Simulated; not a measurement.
# Ni4Cl8, r2SCAN: a self-consistent calculation at fixed positions

Program: an electronic-structure code (development build), plane waves with its own PAW datasets. The cell is strained, with displaced atoms. It was generated, and needn't be a real material.

## Input

Lengths are in Å, energies in eV and positions fractional. Keys for the starting density, mixing and convergence are left out.

```yaml
crystal:
  lattice:
    - [4.992524, 2.856347, -0.115847]
    - [-3.491426, 5.99515, -0.07742]
    - [3.345662, -2.15697, 5.794956]
  atoms:
    - { symbol: Ni, position: [0.994082, 0.048888, 0.007572] }
    - { symbol: Ni, position: [0.041507, 0.490203, 0.004942] }
    - { symbol: Ni, position: [0.500491, 0.240085, 0.019273] }
    - { symbol: Ni, position: [0.465916, 0.779522, 0.001891] }
    - { symbol: Cl, position: [0.278387, 0.134712, 0.743197] }
    - { symbol: Cl, position: [0.22007, 0.630229, 0.780782] }
    - { symbol: Cl, position: [0.722866, 0.394738, 0.738968] }
    - { symbol: Cl, position: [0.730458, 0.863614, 0.765336] }
    - { symbol: Cl, position: [0.243491, 0.124661, 0.240779] }
    - { symbol: Cl, position: [0.294381, 0.602503, 0.233255] }
    - { symbol: Cl, position: [0.756071, 0.421039, 0.266706] }
    - { symbol: Cl, position: [0.743031, 0.869422, 0.218973] }
kpoints:
  mp_grid: { grid: [3, 3, 3], shift: [0.5, 0.0, 0.0] }
magnetization:
  spin_polarized: false
scf:
  occupations: { method: fermi_dirac }
  lower_state_search: "off"
hamiltonian:
  pseudopotentials: { kind: paw }
  xc: r2scan
basis:
  ecutwfc: 500
```

## Result

- Free energy: -32055.5457 eV per cell, -2671.2955 eV per atom (its zero depends on the PAW datasets)
- Energy extrapolated to zero smearing: -32055.2161 eV per cell
- Valence electrons: 128
- k-points at the start of the run: 14
- Spin: not polarised

Electrons near each atom are the smooth valence density's integral over a sphere (radii in Å: Ni 1.38, Cl 1.28). The spheres may overlap, only waves up to 11 Å⁻¹ are summed, and the values aren't ionic charges.

| Atom | Electrons |
|---|---|
| Ni 1 | 17.32 |
| Ni 2 | 17.44 |
| Ni 3 | 17.46 |
| Ni 4 | 17.68 |
| Cl 5 | 6.23 |
| Cl 6 | 6.27 |
| Cl 7 | 6.15 |
| Cl 8 | 6.26 |
| Cl 9 | 6.30 |
| Cl 10 | 6.27 |
| Cl 11 | 6.23 |
| Cl 12 | 6.20 |

Long-wave Fourier components of the smooth valence density, as its integral over the cell times exp(-iG·r), in electrons:

| h k l | d, Å | Re | Im |
|---|---|---|---|
| 0 1 -1 | 6.011 | 5.95 | -3.60 |
| 0 1 0 | 5.892 | 0.71 | -4.69 |
| 0 0 1 | 5.790 | 67.9 | -3.37 |
| 1 0 0 | 5.523 | -3.16 | -6.59 |
| 1 0 1 | 4.709 | -0.21 | -7.19 |
| 1 -1 1 | 4.399 | -5.27 | 8.87 |
| 1 1 0 | 4.349 | -3.46 | -2.10 |
| 1 1 -1 | 3.800 | -0.42 | 2.06 |
| 1 -1 0 | 3.772 | -4.41 | 7.26 |
| 1 0 -1 | 3.533 | 0.07 | -7.64 |
| 0 2 -1 | 3.468 | -0.83 | -1.24 |
| 0 1 -2 | 3.406 | 8.75 | -3.14 |
| 0 1 1 | 3.341 | 1.76 | -3.00 |
| 1 -1 2 | 3.285 | -10.8 | 7.69 |

This state isn't known to be the ground state.
